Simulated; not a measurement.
# C4Co4Dy2, PBE +U: a self-consistent calculation at fixed positions

Program: an electronic-structure code (development build), plane waves with its own PAW datasets. The cell is a known structure type with other elements put in, at an estimated volume. It was generated, and needn't be a real material.

## Input

Lengths are in Å, energies in eV and positions fractional. Keys for the starting density, mixing and convergence are left out.

```yaml
crystal:
  lattice:
    - [5.61635424, 0.0, 0.0]
    - [0.0, 5.61635424, 0.0]
    - [0.0, 0.0, 3.72391059]
  atoms:
    - { symbol: C, position: [0.163, 0.663, 0.5] }
    - { symbol: C, position: [0.337, 0.163, 0.5] }
    - { symbol: C, position: [0.837, 0.337, 0.5] }
    - { symbol: C, position: [0.663, 0.837, 0.5] }
    - { symbol: Co, position: [0.364, 0.864, 0.5] }
    - { symbol: Co, position: [0.136, 0.364, 0.5] }
    - { symbol: Co, position: [0.636, 0.136, 0.5] }
    - { symbol: Co, position: [0.864, 0.636, 0.5] }
    - { symbol: Dy, position: [0.0, 0.0, 0.0] }
    - { symbol: Dy, position: [0.5, 0.5, 0.0] }
kpoints:
  mp_grid: { grid: [3, 3, 5], shift: [0.5, 0.5, 0.5] }
magnetization:
  spin_polarized: true
scf:
  occupations: { method: fermi_dirac }
hamiltonian:
  pseudopotentials: { kind: paw }
  xc: pbe
  hubbard:
    projectors: all-electron-ortho-atomic
    sites:
      - { species: Co, l: d, u: 7.1, j: 0.95 }
      - { species: Dy, l: f, u: 6.81, j: 0.58 }
basis:
  ecutwfc: 420
```

## Result

- Free energy: -42694.5082 eV per cell, -4269.4508 eV per atom (its zero depends on the PAW datasets)
- Energy extrapolated to zero smearing: -42694.4749 eV per cell
- Valence electrons: 124
- k-points at the start of the run: 23 (the crystal's symmetry wasn't imposed)
- Spin: collinear
- Total spin moment of the cell: about -10.1 μB

Electrons near each atom are the smooth valence density's integral over a sphere (radii in Å: C 1.06, Co 1.39, Dy 1.40). The spheres may overlap, only waves up to 11 Å⁻¹ are summed, and the values aren't ionic charges. The spin moments are the program's own, from other spheres that don't overlap.

| Atom | Electrons | Spin moment, μB |
|---|---|---|
| C 1 | 4.73 | 0.04 |
| C 2 | 4.73 | -0.02 |
| C 3 | 4.73 | 0.04 |
| C 4 | 4.73 | -0.02 |
| Co 5 | 19.06 | -0.70 |
| Co 6 | 19.06 | 0.71 |
| Co 7 | 19.06 | -0.70 |
| Co 8 | 19.06 | 0.71 |
| Dy 9 | 17.71 | -5.01 |
| Dy 10 | 17.71 | -5.01 |

Long-wave Fourier components of the smooth valence density, as its integral over the cell times exp(-iG·r), in electrons:

| h k l | d, Å | Re | Im |
|---|---|---|---|
| 1 1 0 | 3.971 | 1.89 | 0.00 |
| 1 -1 0 | 3.971 | 1.88 | 0.00 |
| 0 0 1 | 3.724 | -38.5 | 0.00 |
| 0 2 0 | 2.808 | 12.9 | 0.00 |
| 2 0 0 | 2.808 | 12.9 | 0.00 |
| 1 1 1 | 2.716 | 46.0 | 0.00 |
| 1 1 -1 | 2.716 | 46.0 | 0.00 |
| 1 -1 1 | 2.716 | 46.0 | 0.00 |
| 1 -1 -1 | 2.716 | 46.0 | 0.00 |
| 1 2 0 | 2.512 | 28.4 | 0.00 |
| 1 -2 0 | 2.512 | -28.4 | 0.00 |
| 2 1 0 | 2.512 | -28.4 | 0.00 |
| 2 -1 0 | 2.512 | 28.4 | 0.00 |
| 0 2 1 | 2.242 | 28.1 | 0.00 |

This state isn't known to be the ground state. An open f shell has many self-consistent states, and a run often ends in a higher one.
